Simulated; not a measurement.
# O4Cu4Cs4, r2SCAN +U: a self-consistent calculation at fixed positions

Program: an electronic-structure code (development build), plane waves with its own PAW datasets. The cell matches entry 1536958 of the Crystallography Open Database, at 0.987 times its volume per atom.

## Input

Lengths are in Å, energies in eV and positions fractional. Keys for the starting density, mixing and convergence are left out.

```yaml
crystal:
  lattice:
    - [5.87396898, 10.19455745, 0.0]
    - [2.93698449, -5.09727872, 0.0]
    - [0.0, 0.0, -5.06441875]
  atoms:
    - { symbol: O, position: [0.43695, 0.1261, 0.75] }
    - { symbol: O, position: [0.93695, 0.1261, 0.75] }
    - { symbol: O, position: [0.06305, 0.8739, 0.25] }
    - { symbol: O, position: [0.56305, 0.8739, 0.25] }
    - { symbol: Cu, position: [0.0, 0.0, 0.0] }
    - { symbol: Cu, position: [0.5, 0.0, 0.0] }
    - { symbol: Cu, position: [0.0, 0.0, 0.5] }
    - { symbol: Cu, position: [0.5, 0.0, 0.5] }
    - { symbol: Cs, position: [0.16425, 0.6715, 0.75] }
    - { symbol: Cs, position: [0.66425, 0.6715, 0.75] }
    - { symbol: Cs, position: [0.33575, 0.3285, 0.25] }
    - { symbol: Cs, position: [0.83575, 0.3285, 0.25] }
kpoints:
  mp_grid: { grid: [2, 4, 4], shift: [0.0, 0.0, 0.5] }
magnetization:
  spin_polarized: true
scf:
  occupations: { method: fermi_dirac }
hamiltonian:
  pseudopotentials: { kind: paw }
  xc: r2scan
  hubbard:
    projectors: all-electron-ortho-atomic
    sites: [{ species: Cu, l: d, u_eff: 3.43 }]
basis:
  ecutwfc: 500
```

## Result

- Free energy: -51543.2803 eV per cell, -4295.2734 eV per atom (its zero depends on the PAW datasets)
- Energy extrapolated to zero smearing: -51543.2803 eV per cell
- Valence electrons: 136
- k-points at the start of the run: 12
- Spin: collinear, with every site's spin moment under 0.01 μB

Electrons near each atom are the smooth valence density's integral over a sphere (radii in Å: O 0.95, Cu 1.40, Cs 1.40). The spheres may overlap, only waves up to 11 Å⁻¹ are summed, and the values aren't ionic charges.

| Atom | Electrons |
|---|---|
| O 1 | 5.70 |
| O 2 | 5.70 |
| O 3 | 5.70 |
| O 4 | 5.70 |
| Cu 5 | 19.37 |
| Cu 6 | 19.37 |
| Cu 7 | 19.37 |
| Cu 8 | 19.37 |
| Cs 9 | 6.70 |
| Cs 10 | 6.70 |
| Cs 11 | 6.70 |
| Cs 12 | 6.70 |

Long-wave Fourier components of the smooth valence density, as its integral over the cell times exp(-iG·r), in electrons:

| h k l | d, Å | Re | Im |
|---|---|---|---|
| 2 -1 0 | 5.097 | 55.1 | 0.00 |
| 2 0 0 | 5.090 | 73.4 | 0.00 |
| 0 1 0 | 5.090 | 73.4 | 0.00 |
| 2 -1 1 | 3.593 | -33.9 | 0.00 |
| 2 -1 -1 | 3.593 | 33.9 | 0.00 |
| 2 0 1 | 3.590 | 0.04 | 0.00 |
| 2 0 -1 | 3.590 | -0.04 | 0.00 |
| 0 1 1 | 3.590 | -0.04 | 0.00 |
| 0 1 -1 | 3.590 | 0.04 | 0.00 |
| 4 -1 0 | 2.941 | 56.1 | 0.00 |
| 2 -2 0 | 2.941 | 56.1 | 0.00 |
| 2 1 0 | 2.937 | 86.7 | 0.00 |
| 4 -2 0 | 2.549 | 34.7 | 0.00 |
| 4 0 0 | 2.545 | 48.8 | 0.00 |

This state isn't known to be the ground state.
